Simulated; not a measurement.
# GaS, PBE with spin-orbit coupling: a self-consistent calculation at fixed positions

Program: an electronic-structure code (development build), plane waves with its own PAW datasets. The cell is a known structure type with other elements put in, at an estimated volume. It was generated, and needn't be a real material.

## Input

Lengths are in Å, energies in eV and positions fractional. Keys for the starting density, mixing and convergence are left out.

```yaml
crystal:
  lattice:
    - [0.0, 2.768872, 2.768872]
    - [2.768872, 0.0, 2.768872]
    - [2.768872, 2.768872, 0.0]
  atoms:
    - { symbol: Ga, position: [0.0, 0.0, 0.0] }
    - { symbol: S, position: [0.25, 0.25, 0.25] }
kpoints:
  mp_grid: { grid: [6, 6, 6], shift: [0.0, 0.0, 0.0] }
magnetization:
  noncollinear: true
  spin_orbit: true
scf:
  occupations: { method: fermi_dirac, width: 0.0397 }
hamiltonian:
  pseudopotentials: { kind: paw_fr }
  xc: pbe
basis:
  ecutwfc: 420
```

## Result

- Free energy: -4685.3500 eV per cell, -2342.6750 eV per atom (its zero depends on the PAW datasets)
- Energy extrapolated to zero smearing: -4685.3394 eV per cell
- Valence electrons: 19
- k-points at the start of the run: 16
- Spin: spinor wavefunctions, with every site's spin moment under 0.01 μB

Electrons near each atom are the smooth valence density's integral over a sphere (radii in Å: Ga 1.40, S 1.32). The spheres may overlap, only waves up to 11 Å⁻¹ are summed, and the values aren't ionic charges.

| Atom | Electrons |
|---|---|
| Ga 1 | 12.08 |
| S 2 | 5.41 |

Long-wave Fourier components of the smooth valence density, as its integral over the cell times exp(-iG·r), in electrons:

| h k l | d, Å | Re | Im |
|---|---|---|---|
| 0 0 1 | 3.197 | 9.34 | -2.92 |
| 0 1 0 | 3.197 | 9.34 | -2.92 |
| 1 0 0 | 3.197 | 9.34 | -2.92 |
| 1 1 1 | 3.197 | 9.34 | 2.92 |
| 0 1 1 | 2.769 | 6.43 | 0.00 |
| 1 0 1 | 2.769 | 6.43 | 0.00 |
| 1 1 0 | 2.769 | 6.43 | 0.00 |
| 1 -1 0 | 1.958 | 7.57 | 0.00 |
| 0 1 -1 | 1.958 | 7.57 | 0.00 |
| 1 0 -1 | 1.958 | 7.57 | 0.00 |
| 1 2 1 | 1.958 | 7.57 | 0.00 |
| 2 1 1 | 1.958 | 7.57 | 0.00 |
| 1 1 2 | 1.958 | 7.57 | 0.00 |
| 0 2 1 | 1.670 | 5.94 | 0.19 |

A later search on this cell and these settings reached a state 1.1 meV per atom lower, so the state above isn't the ground state.
